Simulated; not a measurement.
# Dy, r2SCAN: a self-consistent calculation at fixed positions

Program: an electronic-structure code (development build), plane waves with its own PAW datasets. The cell is a known structure type with other elements put in, then strained and with its atoms displaced. It was generated, and needn't be a real material.

## Input

Lengths are in Å, energies in eV and positions fractional. Keys for the starting density, mixing and convergence are left out.

```yaml
crystal:
  lattice:
    - [-2.48096, 2.436431, 2.513958]
    - [2.416817, -2.270744, 2.284129]
    - [2.520106, 2.309891, -2.348272]
  atoms:
    - { symbol: Dy, position: [0.993605, 0.028348, 0.998419], spin: 5.0 }
kpoints:
  mp_grid: { grid: [5, 5, 5], shift: [0.5, 0.5, 0.0] }
magnetization:
  spin_polarized: true
scf:
  occupations: { method: fermi_dirac, width: 0.0258 }
hamiltonian:
  pseudopotentials: { kind: paw }
  xc: r2scan
basis:
  ecutwfc: 500
```

## Result

- Free energy: -10617.6362 eV per cell, -10617.6362 eV per atom (its zero depends on the PAW datasets)
- Energy extrapolated to zero smearing: -10617.6276 eV per cell
- Valence electrons: 20
- k-points at the start of the run: 63
- Spin: collinear
- Total spin moment of the cell: about 4.8 μB

Electrons near each atom are the smooth valence density's integral over a sphere (radii in Å: Dy 1.40). The spheres may overlap, only waves up to 11 Å⁻¹ are summed, and the values aren't ionic charges. The spin moments are the program's own, from other spheres that don't overlap.

| Atom | Electrons | Spin moment, μB |
|---|---|---|
| Dy 1 | 17.63 | 4.57 |

Long-wave Fourier components of the smooth valence density, as its integral over the cell times exp(-iG·r), in electrons:

| h k l | d, Å | Re | Im |
|---|---|---|---|
| 1 0 0 | 3.491 | 13.8 | 0.55 |
| 1 0 -1 | 3.484 | 13.8 | 0.42 |
| 0 0 1 | 3.448 | 13.7 | 0.14 |
| 0 1 0 | 3.391 | 13.4 | -2.41 |
| 1 -1 0 | 3.388 | 13.2 | 2.94 |
| 0 1 -1 | 3.256 | 13.1 | -2.48 |
| 1 -1 -1 | 2.467 | 10.8 | 2.28 |
| 1 1 -1 | 2.394 | 10.6 | -1.58 |
| 1 -1 1 | 2.369 | 10.3 | 2.40 |
| 2 -1 -1 | 2.022 | 8.66 | 2.20 |
| 2 0 -1 | 2.022 | 8.88 | 0.63 |
| 0 1 1 | 2.009 | 8.74 | -1.48 |
| 1 0 1 | 2.000 | 8.80 | 0.44 |
| 1 1 0 | 1.996 | 8.69 | -1.21 |

A later search on this cell and these settings reached a lower state, so the state above isn't the ground state. An open f shell has many self-consistent states, and a run often ends in a higher one.
